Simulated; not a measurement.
# Au2O4Cr2, PBE with spin-orbit coupling: a self-consistent calculation at fixed positions

Program: an electronic-structure code (development build), plane waves with its own PAW datasets. The cell is a known structure type with other elements put in, at an estimated volume. It was generated, and needn't be a real material.

## Input

Lengths are in Å, energies in eV and positions fractional. Keys for the starting density, mixing and convergence are left out.

```yaml
crystal:
  lattice:
    - [3.08815727, 0.0, 0.0]
    - [-1.54407863, 2.67442294, 0.0]
    - [0.0, 0.0, 11.83758982]
  atoms:
    - { symbol: Au, position: [0.3333, 0.6667, 0.25] }
    - { symbol: Au, position: [0.6666, 0.3333, 0.75] }
    - { symbol: O, position: [0.3333, 0.6667, 0.0881] }
    - { symbol: O, position: [0.6666, 0.3333, 0.5881] }
    - { symbol: O, position: [0.3333, 0.6667, 0.4119] }
    - { symbol: O, position: [0.6667, 0.3334, 0.9119] }
    - { symbol: Cr, position: [0.0, 0.0, 0.0], spin: 3, spin_axis: [-0.31847, -0.4582, 0.82984] }
    - { symbol: Cr, position: [0.0, 0.0, 0.5], spin: 3, spin_axis: [-0.31847, -0.4582, 0.82984] }
kpoints:
  mp_grid: { grid: [7, 7, 2], shift: [0.0, 0.0, 0.0] }
magnetization:
  noncollinear: true
  spin_orbit: true
scf:
  occupations: { method: fermi_dirac }
hamiltonian:
  pseudopotentials: { kind: paw_fr }
  xc: pbe
basis:
  ecutwfc: 420
```

## Result

- Free energy: -35398.3505 eV per cell, -4424.7938 eV per atom (its zero depends on the PAW datasets)
- Energy extrapolated to zero smearing: -35398.3456 eV per cell
- Valence electrons: 90
- k-points at the start of the run: 98
- Spin: spinor wavefunctions
- Total spin moment of the cell: about (-3.4, -4.9, -0.1) μB

Electrons near each atom are the smooth valence density's integral over a sphere (radii in Å: Au 1.40, O 0.95, Cr 1.40). The spheres may overlap, only waves up to 11 Å⁻¹ are summed, and the values aren't ionic charges. The spin moments are the program's own, under a smooth weight round each atom that overlaps its neighbours', so an atom can show some of a neighbour's spin and they needn't add up to the total.

| Atom | Electrons | Spin moment (x, y, z), μB |
|---|---|---|
| Au 1 | 18.22 | -0.01, -0.01, 0.00 |
| Au 2 | 18.22 | -0.01, -0.01, 0.00 |
| O 3 | 5.76 | -0.15, -0.22, 0.00 |
| O 4 | 5.76 | -0.15, -0.22, 0.00 |
| O 5 | 5.76 | -0.15, -0.22, 0.00 |
| O 6 | 5.76 | -0.15, -0.22, 0.00 |
| Cr 7 | 13.62 | -1.51, -2.18, -0.03 |
| Cr 8 | 13.62 | -1.51, -2.18, -0.03 |

Long-wave Fourier components of the smooth valence density, as its integral over the cell times exp(-iG·r), in electrons:

| h k l | d, Å | Re | Im |
|---|---|---|---|
| 0 0 2 | 5.919 | 1.34 | 0.00 |
| 0 0 4 | 2.959 | 31.4 | 0.00 |
| 0 1 0 | 2.674 | -1.33 | 0.00 |
| 1 0 0 | 2.674 | -1.34 | 0.00 |
| 1 -1 0 | 2.674 | -1.34 | -0.01 |
| 0 1 1 | 2.609 | 24.7 | 0.00 |
| 0 1 -1 | 2.609 | -24.7 | 0.00 |
| 1 0 1 | 2.609 | -24.7 | -0.01 |
| 1 0 -1 | 2.609 | 24.7 | 0.01 |
| 1 -1 1 | 2.609 | 24.7 | 0.01 |
| 1 -1 -1 | 2.609 | -24.7 | -0.01 |
| 0 1 2 | 2.437 | 22.0 | 0.00 |
| 0 1 -2 | 2.437 | 22.0 | 0.00 |
| 1 0 2 | 2.437 | 22.0 | 0.00 |

This state isn't known to be the ground state.
